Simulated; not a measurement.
# C2Rb2Ru, PBE: a self-consistent calculation at fixed positions

Program: an electronic-structure code (development build), plane waves with its own PAW datasets. The cell is disordered. It was generated, and needn't be a real material.

## Input

Lengths are in Å, energies in eV and positions fractional. Keys for the starting density, mixing and convergence are left out.

```yaml
crystal:
  lattice:
    - [4.904241, 0.028557, -0.387912]
    - [-0.572961, 5.008834, 0.175416]
    - [-0.431465, -0.750594, 5.537407]
  atoms:
    - { symbol: C, position: [0.718429, 0.141777, 0.185867] }
    - { symbol: C, position: [0.673371, 0.741922, 0.145246] }
    - { symbol: Rb, position: [0.675202, 0.850334, 0.648874] }
    - { symbol: Rb, position: [0.181432, 0.419998, 0.90887] }
    - { symbol: Ru, position: [0.145194, 0.953805, 0.266667] }
kpoints:
  mp_grid: { grid: [4, 4, 3], shift: [0.5, 0.0, 0.0] }
magnetization:
  spin_polarized: false
scf:
  occupations: { method: fermi_dirac }
  lower_state_search: "off"
hamiltonian:
  pseudopotentials: { kind: paw }
  xc: pbe
basis:
  ecutwfc: 420
```

## Result

- Free energy: -12904.9674 eV per cell, -2580.9935 eV per atom (its zero depends on the PAW datasets)
- Energy extrapolated to zero smearing: -12904.8657 eV per cell
- Valence electrons: 42
- k-points at the start of the run: 24
- Spin: not polarised

Electrons near each atom are the smooth valence density's integral over a sphere (radii in Å: C 1.06, Rb 1.40, Ru 1.40). The spheres may overlap, only waves up to 11 Å⁻¹ are summed, and the values aren't ionic charges.

| Atom | Electrons |
|---|---|
| C 1 | 3.17 |
| C 2 | 3.22 |
| Rb 3 | 7.51 |
| Rb 4 | 7.50 |
| Ru 5 | 14.71 |

Long-wave Fourier components of the smooth valence density, as its integral over the cell times exp(-iG·r), in electrons:

| h k l | d, Å | Re | Im |
|---|---|---|---|
| 0 0 1 | 5.504 | 3.78 | -10.4 |
| 0 1 0 | 4.984 | 12.7 | 6.64 |
| 1 0 0 | 4.821 | 5.67 | -4.28 |
| 1 0 -1 | 3.970 | 7.31 | 2.93 |
| 0 1 -1 | 3.913 | -7.91 | 8.28 |
| 1 -1 0 | 3.707 | 6.99 | 1.68 |
| 0 1 1 | 3.509 | -4.66 | -15.6 |
| 1 0 1 | 3.359 | -4.00 | -8.64 |
| 1 1 0 | 3.265 | -0.31 | -2.01 |
| 1 -1 -1 | 3.144 | 12.4 | 4.94 |
| 1 1 -1 | 3.068 | 5.11 | 15.4 |
| 1 -1 1 | 3.009 | -13.4 | 1.59 |
| 0 0 2 | 2.752 | -9.90 | -1.67 |
| 1 1 1 | 2.605 | -7.33 | -9.08 |

This state isn't known to be the ground state.
